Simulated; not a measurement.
# Rh5Dy, r2SCAN +U: a self-consistent calculation at fixed positions

Program: an electronic-structure code (development build), plane waves with its own PAW datasets. The cell is strained, with displaced atoms. It was generated, and needn't be a real material.

## Input

Lengths are in Å, energies in eV and positions fractional. Keys for the starting density, mixing and convergence are left out.

```yaml
crystal:
  lattice:
    - [2.72066, 4.630571, 0.020958]
    - [-2.606934, 4.564911, -0.04126]
    - [0.051937, -0.009784, 4.394235]
  atoms:
    - { symbol: Rh, position: [0.332569, 0.334681, 0.00606], spin: 1.0 }
    - { symbol: Rh, position: [0.650585, 0.672026, 0.982854], spin: 1.0 }
    - { symbol: Dy, position: [0.997765, 0.997394, 0.00394], spin: 5.0 }
    - { symbol: Rh, position: [0.484257, 0.506258, 0.500701], spin: 1.0 }
    - { symbol: Rh, position: [0.505084, 0.002103, 0.507303], spin: 1.0 }
    - { symbol: Rh, position: [0.9978, 0.504731, 0.494683], spin: 1.0 }
kpoints:
  mp_grid: { grid: [4, 4, 4], shift: [0.5, 0.5, 0.5] }
magnetization:
  spin_polarized: true
scf:
  occupations: { method: fermi_dirac, width: 0.0115 }
  lower_state_search: full
hamiltonian:
  pseudopotentials: { kind: paw }
  xc: r2scan
  hubbard:
    projectors: all-electron-ortho-atomic
    sites:
      - { species: Dy, l: f, u_eff: 2.27 }
      - { species: Rh, l: d, u_eff: 1.1 }
basis:
  ecutwfc: 500
```

## Result

- Free energy: -42691.9084 eV per cell, -7115.3181 eV per atom (its zero depends on the PAW datasets)
- Energy extrapolated to zero smearing: -42691.9076 eV per cell
- Valence electrons: 105
- k-points at the start of the run: 32
- Spin: collinear
- Total spin moment of the cell: about 3.6 μB

Electrons near each atom are the smooth valence density's integral over a sphere (radii in Å: Rh 1.40, Dy 1.40). The spheres may overlap, only waves up to 11 Å⁻¹ are summed, and the values aren't ionic charges. The spin moments are the program's own, from other spheres that don't overlap.

| Atom | Electrons | Spin moment, μB |
|---|---|---|
| Rh 1 | 16.32 | -0.32 |
| Rh 2 | 16.30 | -0.44 |
| Dy 3 | 17.55 | 5.05 |
| Rh 4 | 16.34 | -0.42 |
| Rh 5 | 16.34 | -0.24 |
| Rh 6 | 16.28 | -0.18 |

Long-wave Fourier components of the smooth valence density, as its integral over the cell times exp(-iG·r), in electrons:

| h k l | d, Å | Re | Im |
|---|---|---|---|
| 1 0 0 | 4.658 | -13.0 | -1.31 |
| 1 1 0 | 4.597 | -11.0 | 1.74 |
| 0 1 0 | 4.559 | -11.5 | 1.31 |
| 0 0 1 | 4.393 | 1.90 | 0.79 |
| 1 0 1 | 3.225 | 10.7 | -1.70 |
| 0 1 -1 | 3.200 | 14.6 | -0.40 |
| 1 1 -1 | 3.184 | 12.2 | -0.51 |
| 1 1 1 | 3.168 | 15.0 | -1.97 |
| 1 0 -1 | 3.167 | 13.3 | 1.83 |
| 0 1 1 | 3.128 | 11.6 | -0.06 |
| 2 1 0 | 2.685 | 20.9 | -0.12 |
| 1 -1 0 | 2.663 | 20.5 | 2.46 |
| 1 2 0 | 2.628 | 20.5 | 0.65 |
| 2 0 0 | 2.329 | 27.8 | 0.87 |

This state isn't known to be the ground state. An open f shell has many self-consistent states, and a run often ends in a higher one.
